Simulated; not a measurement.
# Si2Eu, PBE: a self-consistent calculation at fixed positions

Program: an electronic-structure code (development build), plane waves with its own PAW datasets. The cell matches entry 1524978 of the Crystallography Open Database, at 1.031 times its volume per atom.

## Input

Lengths are in Å, energies in eV and positions fractional. Keys for the starting density, mixing and convergence are left out.

```yaml
crystal:
  lattice:
    - [2.046751, 3.545072, 0.0]
    - [-2.046751, 3.545072, 0.0]
    - [0.0, 0.0, 4.527906]
  atoms:
    - { symbol: Si, position: [0.3333, 0.3334, 0.5] }
    - { symbol: Si, position: [0.6666, 0.6667, 0.5] }
    - { symbol: Eu, position: [0.0, 0.0, 0.0] }
kpoints:
  mp_grid: { grid: [5, 5, 4], shift: [0.0, 0.0, 0.5] }
magnetization:
  spin_polarized: false
scf:
  occupations: { method: fermi_dirac }
  lower_state_search: "off"
hamiltonian:
  pseudopotentials: { kind: paw }
  xc: pbe
basis:
  ecutwfc: 420
```

## Result

- Free energy: -10033.2084 eV per cell, -3344.4028 eV per atom (its zero depends on the PAW datasets)
- Energy extrapolated to zero smearing: -10032.8088 eV per cell
- Valence electrons: 25
- k-points at the start of the run: 18
- Spin: not polarised

Electrons near each atom are the smooth valence density's integral over a sphere (radii in Å: Si 1.40, Eu 1.40). The spheres may overlap, only waves up to 11 Å⁻¹ are summed, and the values aren't ionic charges.

| Atom | Electrons |
|---|---|
| Si 1 | 3.48 |
| Si 2 | 3.48 |
| Eu 3 | 14.72 |

Long-wave Fourier components of the smooth valence density, as its integral over the cell times exp(-iG·r), in electrons:

| h k l | d, Å | Re | Im |
|---|---|---|---|
| 0 0 1 | 4.528 | 8.18 | 0.00 |
| 0 1 0 | 3.545 | 9.36 | 0.00 |
| 1 0 0 | 3.545 | 9.36 | 0.00 |
| 1 1 0 | 3.545 | 9.36 | 0.00 |
| 0 1 1 | 2.791 | 9.80 | 0.00 |
| 0 1 -1 | 2.791 | 9.80 | 0.00 |
| 1 0 1 | 2.791 | 9.80 | 0.00 |
| 1 0 -1 | 2.791 | 9.80 | 0.00 |
| 1 1 1 | 2.791 | 9.80 | 0.00 |
| 1 1 -1 | 2.791 | 9.80 | 0.00 |
| 0 0 2 | 2.264 | 7.52 | 0.00 |
| 1 -1 0 | 2.047 | 6.25 | 0.00 |
| 1 2 0 | 2.047 | 6.25 | 0.00 |
| 2 1 0 | 2.047 | 6.25 | 0.00 |

This state isn't known to be the ground state.
